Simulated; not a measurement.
# H8Cl2N4Rb, r2SCAN: a self-consistent calculation at fixed positions

Program: an electronic-structure code (development build), plane waves with its own PAW datasets. The cell is a known structure type with other elements put in, at an estimated volume. It was generated, and needn't be a real material.

## Input

Lengths are in Å, energies in eV and positions fractional. Keys for the starting density, mixing and convergence are left out.

```yaml
crystal:
  lattice:
    - [4.772476, 4.204451, 0.0]
    - [4.772476, -4.204451, 0.0]
    - [1.17404, 0.0, -4.224857]
  atoms:
    - { symbol: H, position: [0.325, 0.999, 0.464] }
    - { symbol: H, position: [0.001, 0.675, 0.536] }
    - { symbol: H, position: [0.675, 0.001, 0.536] }
    - { symbol: H, position: [0.999, 0.325, 0.464] }
    - { symbol: Cl, position: [0.2868, 0.2868, 0.0] }
    - { symbol: Cl, position: [0.7132, 0.7132, 0.0] }
    - { symbol: "N", position: [0.239, 0.855, 0.619] }
    - { symbol: "N", position: [0.145, 0.761, 0.381] }
    - { symbol: "N", position: [0.761, 0.145, 0.381] }
    - { symbol: "N", position: [0.855, 0.239, 0.619] }
    - { symbol: H, position: [0.384, 0.734, 0.67] }
    - { symbol: H, position: [0.266, 0.616, 0.33] }
    - { symbol: H, position: [0.616, 0.266, 0.33] }
    - { symbol: H, position: [0.734, 0.384, 0.67] }
    - { symbol: Rb, position: [0.0, 0.0, 0.0] }
kpoints:
  mp_grid: { grid: [3, 3, 4], shift: [0.0, 0.0, 0.0] }
magnetization:
  spin_polarized: false
scf:
  occupations: { method: cold, width: 0.0197 }
  lower_state_search: "off"
hamiltonian:
  pseudopotentials: { kind: paw }
  xc: r2scan
basis:
  ecutwfc: 500
```

## Result

- Free energy: -7110.0953 eV per cell, -474.0064 eV per atom (its zero depends on the PAW datasets)
- Energy extrapolated to zero smearing: -7110.0954 eV per cell
- Valence electrons: 51
- k-points at the start of the run: 14
- Spin: not polarised

Electrons near each atom are the smooth valence density's integral over a sphere (radii in Å: H 0.66, Cl 1.28, N 1.02, Rb 1.40). The spheres may overlap, only waves up to 11 Å⁻¹ are summed, and the values aren't ionic charges.

| Atom | Electrons |
|---|---|
| H 1 | 0.74 |
| H 2 | 0.74 |
| H 3 | 0.74 |
| H 4 | 0.74 |
| Cl 5 | 6.20 |
| Cl 6 | 6.20 |
| N 7 | 5.11 |
| N 8 | 5.11 |
| N 9 | 5.11 |
| N 10 | 5.11 |
| H 11 | 0.75 |
| H 12 | 0.75 |
| H 13 | 0.75 |
| H 14 | 0.75 |
| Rb 15 | 7.90 |

Long-wave Fourier components of the smooth valence density, as its integral over the cell times exp(-iG·r), in electrons:

| h k l | d, Å | Re | Im |
|---|---|---|---|
| 1 0 0 | 6.206 | 10.2 | 0.00 |
| 0 1 0 | 6.206 | 10.2 | 0.00 |
| 1 1 0 | 4.598 | 11.5 | 0.00 |
| 0 0 1 | 4.225 | 0.32 | 0.00 |
| 1 -1 0 | 4.205 | 0.97 | 0.00 |
| 1 0 1 | 3.829 | -0.21 | 0.00 |
| 0 1 1 | 3.829 | -0.21 | 0.00 |
| 1 1 1 | 3.633 | -4.91 | 0.00 |
| 0 1 -1 | 3.231 | -1.32 | 0.00 |
| 1 0 -1 | 3.231 | -1.32 | 0.00 |
| 2 0 0 | 3.103 | -11.3 | 0.00 |
| 0 2 0 | 3.103 | -11.3 | 0.00 |
| 1 -1 1 | 2.980 | 20.0 | 0.00 |
| 1 -1 -1 | 2.980 | 20.0 | 0.00 |

This state isn't known to be the ground state.
